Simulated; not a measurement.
# Cs2O4Cu6, r2SCAN: a self-consistent calculation at fixed positions

Program: an electronic-structure code (development build), plane waves with its own PAW datasets. The cell matches entry 1534985 of the Crystallography Open Database, at 1.040 times its volume per atom.

## Input

Lengths are in Å, energies in eV and positions fractional. Keys for the starting density, mixing and convergence are left out.

```yaml
crystal:
  lattice:
    - [5.31922698, 0.0, 0.0]
    - [-2.65961349, 4.60658228, 0.0]
    - [0.0, 0.0, 11.02751742]
  atoms:
    - { symbol: Cs, position: [0.0, 0.0, 0.25] }
    - { symbol: Cs, position: [0.0, 0.0, 0.75] }
    - { symbol: O, position: [0.3333, 0.6667, 0.095] }
    - { symbol: O, position: [0.3333, 0.6667, 0.595] }
    - { symbol: O, position: [0.6667, 0.3333, 0.405] }
    - { symbol: O, position: [0.6667, 0.3333, 0.905] }
    - { symbol: Cu, position: [0.5, 0.5, 0.0] }
    - { symbol: Cu, position: [0.5, 0.5, 0.5] }
    - { symbol: Cu, position: [0.5, 0.0, 0.0] }
    - { symbol: Cu, position: [0.5, 0.0, 0.5] }
    - { symbol: Cu, position: [0.0, 0.5, 0.0] }
    - { symbol: Cu, position: [0.0, 0.5, 0.5] }
kpoints:
  mp_grid: { grid: [4, 4, 2], shift: [0.0, 0.0, 0.0] }
magnetization:
  spin_polarized: true
scf:
  occupations: { method: cold, width: 0.0371 }
hamiltonian:
  pseudopotentials: { kind: paw }
  xc: r2scan
basis:
  ecutwfc: 500
```

## Result

- Free energy: -53432.8233 eV per cell, -4452.7353 eV per atom (its zero depends on the PAW datasets)
- Energy extrapolated to zero smearing: -53432.8233 eV per cell
- Valence electrons: 156
- k-points at the start of the run: 14
- Spin: collinear, with every site's spin moment under 0.01 μB

Electrons near each atom are the smooth valence density's integral over a sphere (radii in Å: Cs 1.40, O 0.95, Cu 1.40). The spheres may overlap, only waves up to 11 Å⁻¹ are summed, and the values aren't ionic charges.

| Atom | Electrons |
|---|---|
| Cs 1 | 6.68 |
| Cs 2 | 6.68 |
| O 3 | 5.68 |
| O 4 | 5.68 |
| O 5 | 5.68 |
| O 6 | 5.68 |
| Cu 7 | 19.05 |
| Cu 8 | 19.05 |
| Cu 9 | 19.05 |
| Cu 10 | 19.05 |
| Cu 11 | 19.05 |
| Cu 12 | 19.05 |

Long-wave Fourier components of the smooth valence density, as its integral over the cell times exp(-iG·r), in electrons:

| h k l | d, Å | Re | Im |
|---|---|---|---|
| 0 0 2 | 5.514 | 99.8 | 0.00 |
| 1 -1 0 | 4.607 | -33.5 | 0.00 |
| 1 0 0 | 4.607 | -33.5 | 0.00 |
| 0 1 0 | 4.607 | -33.5 | 0.00 |
| 1 -1 2 | 3.535 | -26.7 | 0.00 |
| 1 -1 -2 | 3.535 | -58.2 | 0.00 |
| 1 0 2 | 3.535 | -58.2 | 0.00 |
| 1 0 -2 | 3.535 | -26.6 | 0.00 |
| 0 1 2 | 3.535 | -26.6 | 0.00 |
| 0 1 -2 | 3.535 | -58.2 | 0.00 |
| 0 0 4 | 2.757 | 76.4 | 0.00 |
| 2 -1 0 | 2.660 | -6.70 | 0.00 |
| 1 -2 0 | 2.660 | -6.70 | 0.00 |
| 1 1 0 | 2.660 | -6.70 | 0.00 |

This state isn't known to be the ground state.
